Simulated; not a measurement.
# Rb2Sr2S2, PBE: a self-consistent calculation at fixed positions

Program: an electronic-structure code (development build), plane waves with its own PAW datasets. The cell is a known structure type with other elements put in, then strained and with its atoms displaced. It was generated, and needn't be a real material.

## Input

Lengths are in Å, energies in eV and positions fractional. Keys for the starting density, mixing and convergence are left out.

```yaml
crystal:
  lattice:
    - [4.882818, -0.053211, -0.137059]
    - [-0.053211, 4.927929, -0.011694]
    - [-0.220619, -0.018823, 7.911622]
  atoms:
    - { symbol: Rb, position: [0.007683, 0.507391, 0.64837] }
    - { symbol: Rb, position: [0.490566, 0.007088, 0.354096] }
    - { symbol: Sr, position: [0.997426, 0.00117, 0.999162] }
    - { symbol: Sr, position: [0.513985, 0.496444, 0.998958] }
    - { symbol: S, position: [0.010092, 0.505122, 0.208709] }
    - { symbol: S, position: [0.503585, 0.004945, 0.803524] }
kpoints:
  mp_grid: { grid: [4, 4, 3], shift: [0.5, 0.5, 0.0] }
magnetization:
  spin_polarized: false
scf:
  occupations: { method: fermi_dirac, width: 0.0401 }
  lower_state_search: "off"
hamiltonian:
  pseudopotentials: { kind: paw }
  xc: pbe
basis:
  ecutwfc: 420
```

## Result

- Free energy: -15432.0389 eV per cell, -2572.0065 eV per atom (its zero depends on the PAW datasets)
- Energy extrapolated to zero smearing: -15432.0203 eV per cell
- Valence electrons: 50
- k-points at the start of the run: 24
- Spin: not polarised

Electrons near each atom are the smooth valence density's integral over a sphere (radii in Å: Rb 1.40, Sr 1.40, S 1.32). The spheres may overlap, only waves up to 11 Å⁻¹ are summed, and the values aren't ionic charges.

| Atom | Electrons |
|---|---|
| Rb 1 | 7.48 |
| Rb 2 | 7.48 |
| Sr 3 | 8.19 |
| Sr 4 | 8.19 |
| S 5 | 5.31 |
| S 6 | 5.34 |

Long-wave Fourier components of the smooth valence density, as its integral over the cell times exp(-iG·r), in electrons:

| h k l | d, Å | Re | Im |
|---|---|---|---|
| 0 0 1 | 7.902 | 11.2 | 0.05 |
| 0 1 0 | 4.927 | -0.02 | -0.19 |
| 1 0 0 | 4.876 | 0.04 | -0.13 |
| 1 0 -1 | 4.258 | 0.19 | -0.33 |
| 0 1 -1 | 4.192 | 0.39 | 1.15 |
| 0 1 1 | 4.170 | 0.06 | -1.55 |
| 1 0 1 | 4.050 | -0.58 | 2.32 |
| 0 0 2 | 3.951 | 2.77 | 0.72 |
| 1 -1 0 | 3.504 | -5.91 | -0.90 |
| 1 1 0 | 3.429 | -5.74 | 0.59 |
| 1 -1 -1 | 3.247 | 14.0 | -0.19 |
| 1 1 -1 | 3.196 | 13.8 | -0.44 |
| 1 -1 1 | 3.161 | 13.2 | -0.09 |
| 1 0 -2 | 3.158 | -0.26 | 12.5 |

This state isn't known to be the ground state.
